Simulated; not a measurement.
# Br10Re4, PBE: a self-consistent calculation at fixed positions

Program: an electronic-structure code (development build), plane waves with its own PAW datasets. The cell is a slab in vacuum. It was generated, and needn't be a real material.

## Input

Lengths are in Å, energies in eV and positions fractional. Keys for the starting density, mixing and convergence are left out.

```yaml
crystal:
  lattice:
    - [7.289464, 0.0, 0.0]
    - [-0.093769, -13.5514, 0.0]
    - [0.0, 0.0, 14.811601]
  atoms:
    - { symbol: Br, position: [0.347284, 0.908168, 0.050027] }
    - { symbol: Br, position: [0.662961, 0.155793, 0.123606] }
    - { symbol: Br, position: [0.851858, 0.949229, 0.041262] }
    - { symbol: Br, position: [0.165273, 0.119701, 0.138823] }
    - { symbol: Re, position: [0.926086, 0.245859, 0.245666] }
    - { symbol: Re, position: [0.078097, 0.909664, 0.204474] }
    - { symbol: Re, position: [0.4336, 0.701174, 0.114954] }
    - { symbol: Re, position: [0.580958, 0.365602, 0.063139] }
    - { symbol: Br, position: [0.341507, 0.341251, 0.220727] }
    - { symbol: Br, position: [0.693435, 0.805788, 0.221534] }
    - { symbol: Br, position: [0.038141, 0.711248, 0.103116] }
    - { symbol: Br, position: [0.968481, 0.345994, 0.065121] }
    - { symbol: Br, position: [0.688403, 0.547115, 0.161398] }
    - { symbol: Br, position: [0.310751, 0.515231, 0.01937] }
kpoints:
  mp_grid: { grid: [3, 2, 1], shift: [0.5, 0.0, 0.0] }
magnetization:
  spin_polarized: false
scf:
  occupations: { method: fermi_dirac }
  lower_state_search: "off"
hamiltonian:
  pseudopotentials: { kind: paw }
  xc: pbe
basis:
  ecutwfc: 420
```

## Result

- Free energy: -71281.1706 eV per cell, -5091.5122 eV per atom (its zero depends on the PAW datasets)
- Energy extrapolated to zero smearing: -71280.5386 eV per cell
- Valence electrons: 130
- k-points at the start of the run: 4
- Spin: not polarised

Electrons near each atom are the smooth valence density's integral over a sphere (radii in Å: Br 1.40, Re 1.40). The spheres may overlap, only waves up to 11 Å⁻¹ are summed, and the values aren't ionic charges.

| Atom | Electrons |
|---|---|
| Br 1 | 5.86 |
| Br 2 | 5.87 |
| Br 3 | 5.88 |
| Br 4 | 5.86 |
| Re 5 | 12.92 |
| Re 6 | 12.87 |
| Re 7 | 12.86 |
| Re 8 | 12.89 |
| Br 9 | 5.90 |
| Br 10 | 5.92 |
| Br 11 | 5.88 |
| Br 12 | 5.90 |
| Br 13 | 5.89 |
| Br 14 | 5.90 |

Long-wave Fourier components of the smooth valence density, as its integral over the cell times exp(-iG·r), in electrons:

| h k l | d, Å | Re | Im |
|---|---|---|---|
| 0 0 1 | 14.812 | 75.3 | -84.0 |
| 0 1 0 | 13.551 | -0.62 | -3.73 |
| 0 1 1 | 9.998 | -9.64 | -2.34 |
| 0 1 -1 | 9.998 | -2.48 | 7.49 |
| 0 0 2 | 7.406 | -6.67 | -70.7 |
| 1 0 0 | 7.289 | 1.72 | 0.95 |
| 0 2 0 | 6.776 | -17.8 | 21.5 |
| 1 0 1 | 6.540 | -7.61 | -10.3 |
| 1 0 -1 | 6.540 | -12.3 | 6.70 |
| 0 1 2 | 6.499 | -6.47 | 5.70 |
| 0 1 -2 | 6.499 | -18.3 | 2.72 |
| 1 -1 0 | 6.438 | 10.1 | 4.32 |
| 1 1 0 | 6.401 | 34.7 | -11.0 |
| 0 2 1 | 6.162 | 9.49 | 31.7 |

This state isn't known to be the ground state.
